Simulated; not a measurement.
# Mn2S2In, a composed functional: a self-consistent calculation at fixed positions

Program: an electronic-structure code (development build), plane waves with its own PAW datasets. The cell is a crystal's, with a point defect. It was generated, and needn't be a real material.

## Input

Lengths are in Å, energies in eV and positions fractional. Keys for the starting density, mixing and convergence are left out.

```yaml
crystal:
  lattice:
    - [4.439594, 0.004672, -0.027134]
    - [-2.21575, 3.974652, 0.071511]
    - [-0.04377, 0.10793, 7.376944]
  atoms:
    - { symbol: Mn, position: [0.298223, 0.617388, 0.00864], spin: 4.5 }
    - { symbol: Mn, position: [0.634709, 0.283893, 0.501306], spin: 4.5 }
    - { symbol: S, position: [0.323381, 0.650414, 0.35733], spin: 0.0 }
    - { symbol: S, position: [0.673613, 0.352882, 0.880549], spin: 0.0 }
    - { symbol: In, position: [0.982223, 0.909823, 0.737785], spin: 0.0 }
kpoints:
  mp_grid: { grid: [5, 5, 3], shift: [0, 0, 0] }
magnetization:
  spin_polarized: true
scf:
  occupations: { method: fermi_dirac, width: 0.0244 }
hamiltonian:
  pseudopotentials: { kind: paw }
  xc: { exchange: pbe, correlation: pbe, exx: { coeff: 0.282 } }
basis:
  ecutwfc: 420
```

## Result

- Free energy: -15204.8646 eV per cell, -3040.9729 eV per atom (its zero depends on the PAW datasets)
- Energy extrapolated to zero smearing: -15204.8644 eV per cell
- Valence electrons: 55
- k-points at the start of the run: 38
- Spin: collinear
- Total spin moment of the cell: about 9.1 μB

Electrons near each atom are the smooth valence density's integral over a sphere (radii in Å: Mn 1.40, S 1.32, In 1.40). The spheres may overlap, only waves up to 11 Å⁻¹ are summed, and the values aren't ionic charges. The spin moments are the program's own, from other spheres that don't overlap.

| Atom | Electrons | Spin moment, μB |
|---|---|---|
| Mn 1 | 13.70 | 4.41 |
| Mn 2 | 13.57 | 4.58 |
| S 3 | 5.22 | -0.02 |
| S 4 | 5.36 | 0.00 |
| In 5 | 11.50 | -0.04 |

Long-wave Fourier components of the smooth valence density, as its integral over the cell times exp(-iG·r), in electrons:

| h k l | d, Å | Re | Im |
|---|---|---|---|
| 0 0 1 | 7.374 | -0.44 | 10.4 |
| 0 1 0 | 3.976 | -7.88 | 1.52 |
| 1 0 0 | 3.880 | -5.46 | -1.51 |
| 1 -1 0 | 3.872 | -6.90 | -2.80 |
| 0 0 2 | 3.687 | 13.4 | 4.17 |
| 0 1 1 | 3.543 | -6.88 | 22.3 |
| 1 -1 -1 | 3.464 | -7.41 | 7.21 |
| 0 1 -1 | 3.458 | -6.60 | 6.61 |
| 1 0 1 | 3.439 | -2.62 | -6.33 |
| 1 0 -1 | 3.429 | 8.92 | -23.4 |
| 1 -1 1 | 3.394 | 9.59 | 23.0 |
| 0 1 2 | 2.744 | -13.8 | -9.94 |
| 1 -1 -2 | 2.704 | -16.1 | 5.64 |
| 1 0 2 | 2.678 | -16.5 | -4.60 |

This state isn't known to be the ground state.
